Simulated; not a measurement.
# Gd4Si3Zn4, PBE: a self-consistent calculation at fixed positions

Program: an electronic-structure code (development build), plane waves with its own PAW datasets. The cell is a crystal's, with a point defect. It was generated, and needn't be a real material.

## Input

Lengths are in Å, energies in eV and positions fractional. Keys for the starting density, mixing and convergence are left out.

```yaml
crystal:
  lattice:
    - [7.661638, 0.010092, -0.024972]
    - [0.005977, 4.538266, 0.010129]
    - [-0.027777, 0.019023, 8.537674]
  atoms:
    - { symbol: Gd, position: [0.027113, 0.271723, 0.687046] }
    - { symbol: Gd, position: [0.48693, 0.718284, 0.177058] }
    - { symbol: Gd, position: [0.528589, 0.285322, 0.807826] }
    - { symbol: Gd, position: [0.963658, 0.732323, 0.354418] }
    - { symbol: Si, position: [0.185441, 0.801196, 0.899113] }
    - { symbol: Si, position: [0.76226, 0.26446, 0.090014] }
    - { symbol: Si, position: [0.713204, 0.785095, 0.632239] }
    - { symbol: Zn, position: [0.173112, 0.254222, 0.050622] }
    - { symbol: Zn, position: [0.365635, 0.823315, 0.552095] }
    - { symbol: Zn, position: [0.623064, 0.222555, 0.428137] }
    - { symbol: Zn, position: [0.842372, 0.843435, 0.896868] }
kpoints:
  mp_grid: { grid: [3, 4, 2], shift: [0.5, 0.0, 0.0] }
magnetization:
  spin_polarized: false
scf:
  occupations: { method: fermi_dirac }
  lower_state_search: "off"
hamiltonian:
  pseudopotentials: { kind: paw }
  xc: pbe
basis:
  ecutwfc: 420
```

## Result

- Free energy: -52486.4294 eV per cell, -4771.4936 eV per atom (its zero depends on the PAW datasets)
- Energy extrapolated to zero smearing: -52484.6349 eV per cell
- Valence electrons: 132
- k-points at the start of the run: 14
- Spin: not polarised

Electrons near each atom are the smooth valence density's integral over a sphere (radii in Å: Gd 1.40, Si 1.40, Zn 1.40). The spheres may overlap, only waves up to 11 Å⁻¹ are summed, and the values aren't ionic charges.

| Atom | Electrons |
|---|---|
| Gd 1 | 15.79 |
| Gd 2 | 15.74 |
| Gd 3 | 15.80 |
| Gd 4 | 15.74 |
| Si 5 | 3.12 |
| Si 6 | 3.04 |
| Si 7 | 3.20 |
| Zn 8 | 11.09 |
| Zn 9 | 10.99 |
| Zn 10 | 11.01 |
| Zn 11 | 11.23 |

Long-wave Fourier components of the smooth valence density, as its integral over the cell times exp(-iG·r), in electrons:

| h k l | d, Å | Re | Im |
|---|---|---|---|
| 0 0 1 | 8.537 | -0.99 | 7.58 |
| 1 0 0 | 7.662 | -3.70 | 4.93 |
| 1 0 -1 | 5.721 | -1.83 | -8.13 |
| 1 0 1 | 5.684 | -2.03 | 1.56 |
| 0 1 0 | 4.538 | 3.47 | -0.36 |
| 0 0 2 | 4.269 | -4.85 | 4.93 |
| 0 1 1 | 4.015 | 24.3 | -1.73 |
| 0 1 -1 | 4.000 | -28.4 | -9.68 |
| 1 1 0 | 3.909 | -1.01 | 2.84 |
| 1 -1 0 | 3.900 | 3.26 | 1.02 |
| 2 0 0 | 3.831 | 32.1 | -2.10 |
| 1 0 -2 | 3.739 | 24.3 | -12.7 |
| 1 0 2 | 3.719 | -22.4 | 0.18 |
| 1 -1 -1 | 3.557 | 26.7 | 6.09 |

This state isn't known to be the ground state.
